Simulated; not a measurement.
# Cu8Zn4Sn4S16, a composed functional: a self-consistent calculation at fixed positions

Program: an electronic-structure code (development build), plane waves with its own PAW datasets. The cell is strained, with displaced atoms. It was generated, and needn't be a real material.

## Input

Lengths are in Å, energies in eV and positions fractional. Keys for the starting density, mixing and convergence are left out.

```yaml
crystal:
  lattice:
    - [-2.826134, 8.174323, 5.424323]
    - [8.229839, -2.819358, 5.441947]
    - [2.673201, 2.666424, -5.413245]
  atoms:
    - { symbol: Cu, position: [0.002136, 0.000202, 0.013959] }
    - { symbol: Cu, position: [0.995269, 0.479313, 0.486428] }
    - { symbol: Cu, position: [0.504381, 0.005765, 0.508449] }
    - { symbol: Cu, position: [0.510082, 0.500793, 0.000184] }
    - { symbol: Cu, position: [0.378657, 0.13039, 0.014897] }
    - { symbol: Cu, position: [0.372092, 0.628425, 0.514369] }
    - { symbol: Cu, position: [0.880233, 0.117026, 0.497708] }
    - { symbol: Cu, position: [0.886416, 0.618023, 0.028062] }
    - { symbol: Zn, position: [0.12227, 0.381039, 0.014356] }
    - { symbol: Zn, position: [0.130329, 0.879292, 0.511782] }
    - { symbol: Zn, position: [0.6277, 0.383554, 0.478359] }
    - { symbol: Zn, position: [0.627151, 0.87194, 0.995153] }
    - { symbol: Sn, position: [0.250606, 0.249181, 0.508493] }
    - { symbol: Sn, position: [0.253246, 0.753605, 0.976395] }
    - { symbol: Sn, position: [0.730066, 0.244106, 0.988977] }
    - { symbol: Sn, position: [0.760609, 0.765924, 0.524291] }
    - { symbol: S, position: [0.197536, 0.436232, 0.372151] }
    - { symbol: S, position: [0.187319, 0.943976, 0.868038] }
    - { symbol: S, position: [0.682338, 0.417078, 0.841352] }
    - { symbol: S, position: [0.691488, 0.939768, 0.361406] }
    - { symbol: S, position: [0.058299, 0.055663, 0.371135] }
    - { symbol: S, position: [0.057803, 0.546798, 0.850964] }
    - { symbol: S, position: [0.55754, 0.04327, 0.873207] }
    - { symbol: S, position: [0.566452, 0.560755, 0.386322] }
    - { symbol: S, position: [0.436424, 0.177007, 0.3676] }
    - { symbol: S, position: [0.436845, 0.687023, 0.859442] }
    - { symbol: S, position: [0.940423, 0.186963, 0.857459] }
    - { symbol: S, position: [0.932425, 0.694656, 0.368368] }
    - { symbol: S, position: [0.310949, 0.31708, 0.889942] }
    - { symbol: S, position: [0.320266, 0.816546, 0.394421] }
    - { symbol: S, position: [0.813991, 0.297166, 0.392039] }
    - { symbol: S, position: [0.806431, 0.80624, 0.885872] }
kpoints:
  mp_grid: { grid: [2, 2, 3], shift: [0.0, 0.5, 0.0] }
magnetization:
  spin_polarized: false
scf:
  occupations: { method: fermi_dirac }
  lower_state_search: "off"
hamiltonian:
  pseudopotentials: { kind: paw }
  xc:
    exchange: { pbe: { weight: 1.0, kappa: 0.72, mu: 0.2198 } }
    correlation: { pbe: { weight: 1.0, beta: 0.0407 } }
basis:
  ecutwfc: 420
```

## Result

- Free energy: -104981.3956 eV per cell, -3280.6686 eV per atom (its zero depends on the PAW datasets)
- Energy extrapolated to zero smearing: -104981.3897 eV per cell
- Valence electrons: 352
- k-points at the start of the run: 6
- Spin: not polarised

Electrons near each atom are the smooth valence density's integral over a sphere (radii in Å: Cu 1.40, Zn 1.40, Sn 1.40, S 1.32). The spheres may overlap, only waves up to 11 Å⁻¹ are summed, and the values aren't ionic charges.

| Atom | Electrons |
|---|---|
| Cu 1 | 18.61 |
| Cu 2 | 18.59 |
| Cu 3 | 18.70 |
| Cu 4 | 18.48 |
| Cu 5 | 18.71 |
| Cu 6 | 18.82 |
| Cu 7 | 18.91 |
| Cu 8 | 18.61 |
| Zn 9 | 11.55 |
| Zn 10 | 11.54 |
| Zn 11 | 11.58 |
| Zn 12 | 11.67 |
| Sn 13 | 12.45 |
| Sn 14 | 12.37 |
| Sn 15 | 12.42 |
| Sn 16 | 12.51 |
| S 17 | 5.52 |
| S 18 | 5.51 |
| S 19 | 5.51 |
| S 20 | 5.49 |
| S 21 | 5.52 |
| S 22 | 5.42 |
| S 23 | 5.54 |
| S 24 | 5.47 |
| S 25 | 5.49 |
| S 26 | 5.58 |
| S 27 | 5.40 |
| S 28 | 5.54 |
| S 29 | 5.45 |
| S 30 | 5.38 |
| S 31 | 5.44 |
| S 32 | 5.54 |

Long-wave Fourier components of the smooth valence density, as its integral over the cell times exp(-iG·r), in electrons:

| h k l | d, Å | Re | Im |
|---|---|---|---|
| 0 1 0 | 9.760 | 2.92 | -2.99 |
| 1 0 0 | 9.703 | -0.26 | 0.89 |
| 1 -1 0 | 7.796 | -0.52 | 1.08 |
| 1 1 0 | 6.228 | -0.17 | 0.22 |
| 0 0 1 | 6.198 | -2.23 | -0.10 |
| 1 0 -1 | 6.011 | -5.12 | 5.27 |
| 0 1 -1 | 6.009 | 2.54 | -0.58 |
| 1 1 -1 | 5.423 | -2.15 | -2.73 |
| 0 2 0 | 4.880 | 28.0 | -20.9 |
| 1 -1 -1 | 4.859 | 28.7 | -27.2 |
| 2 0 0 | 4.852 | 27.4 | 24.6 |
| 1 -1 1 | 4.843 | 16.7 | -33.0 |
| 1 -2 0 | 4.807 | 6.11 | -1.46 |
| 2 -1 0 | 4.786 | 2.49 | 3.97 |

This state isn't known to be the ground state.
